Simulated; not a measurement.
# Si2N3Ce3Ni2, PBE: a self-consistent calculation at fixed positions

Program: an electronic-structure code (development build), plane waves with its own PAW datasets. The cell is a known structure type with other elements put in, then strained and with its atoms displaced. It was generated, and needn't be a real material.

## Input

Lengths are in Å, energies in eV and positions fractional. Keys for the starting density, mixing and convergence are left out.

```yaml
crystal:
  lattice:
    - [0.022354, 3.80184, -0.038184]
    - [3.740116, 0.022354, 0.024503]
    - [1.811856, 2.020214, -10.410239]
  atoms:
    - { symbol: Si, position: [0.257292, 0.224556, 0.593136] }
    - { symbol: Si, position: [0.788703, 0.801621, 0.396112] }
    - { symbol: "N", position: [0.1064, 0.084649, 0.763443] }
    - { symbol: "N", position: [0.889096, 0.89377, 0.211682] }
    - { symbol: Ce, position: [0.386252, 0.395889, 0.251794] }
    - { symbol: Ce, position: [0.661561, 0.628461, 0.740116] }
    - { symbol: "N", position: [0.469254, 0.510109, 0.999546] }
    - { symbol: Ce, position: [0.98078, 0.01914, 0.994597] }
    - { symbol: Ni, position: [0.234009, 0.799475, 0.496425] }
    - { symbol: Ni, position: [0.732895, 0.282737, 0.483077] }
kpoints:
  mp_grid: { grid: [5, 5, 2], shift: [0.0, 0.0, 0.5] }
magnetization:
  spin_polarized: false
scf:
  occupations: { method: fermi_dirac }
  lower_state_search: "off"
hamiltonian:
  pseudopotentials: { kind: paw }
  xc: pbe
basis:
  ecutwfc: 420
```

## Result

- Free energy: -33839.5423 eV per cell, -3383.9542 eV per atom (its zero depends on the PAW datasets)
- Energy extrapolated to zero smearing: -33839.3394 eV per cell
- Valence electrons: 95
- k-points at the start of the run: 25
- Spin: not polarised

Electrons near each atom are the smooth valence density's integral over a sphere (radii in Å: Si 1.40, N 1.02, Ce 1.40, Ni 1.38). The spheres may overlap, only waves up to 11 Å⁻¹ are summed, and the values aren't ionic charges.

| Atom | Electrons |
|---|---|
| Si 1 | 4.97 |
| Si 2 | 4.73 |
| N 3 | 4.91 |
| N 4 | 4.86 |
| Ce 5 | 9.38 |
| Ce 6 | 9.36 |
| N 7 | 4.65 |
| Ce 8 | 9.39 |
| Ni 9 | 18.57 |
| Ni 10 | 18.71 |

Long-wave Fourier components of the smooth valence density, as its integral over the cell times exp(-iG·r), in electrons:

| h k l | d, Å | Re | Im |
|---|---|---|---|
| 0 0 1 | 10.401 | -24.3 | -1.98 |
| 0 0 2 | 5.200 | 21.7 | 2.71 |
| 1 0 1 | 3.753 | 2.14 | 1.91 |
| 1 0 0 | 3.726 | 0.63 | 1.22 |
| 0 1 0 | 3.689 | 1.82 | 0.20 |
| 0 1 1 | 3.672 | -1.80 | 1.41 |
| 0 0 3 | 3.467 | -20.1 | -5.61 |
| 1 0 2 | 3.362 | 0.30 | -1.55 |
| 0 1 -1 | 3.310 | 3.49 | -0.97 |
| 1 0 -1 | 3.305 | 3.39 | -1.22 |
| 0 1 2 | 3.273 | 7.16 | -1.73 |
| 1 0 3 | 2.835 | 5.59 | -0.77 |
| 0 1 -2 | 2.800 | 0.90 | -0.62 |
| 1 0 -2 | 2.778 | 3.00 | -0.86 |

This state isn't known to be the ground state.
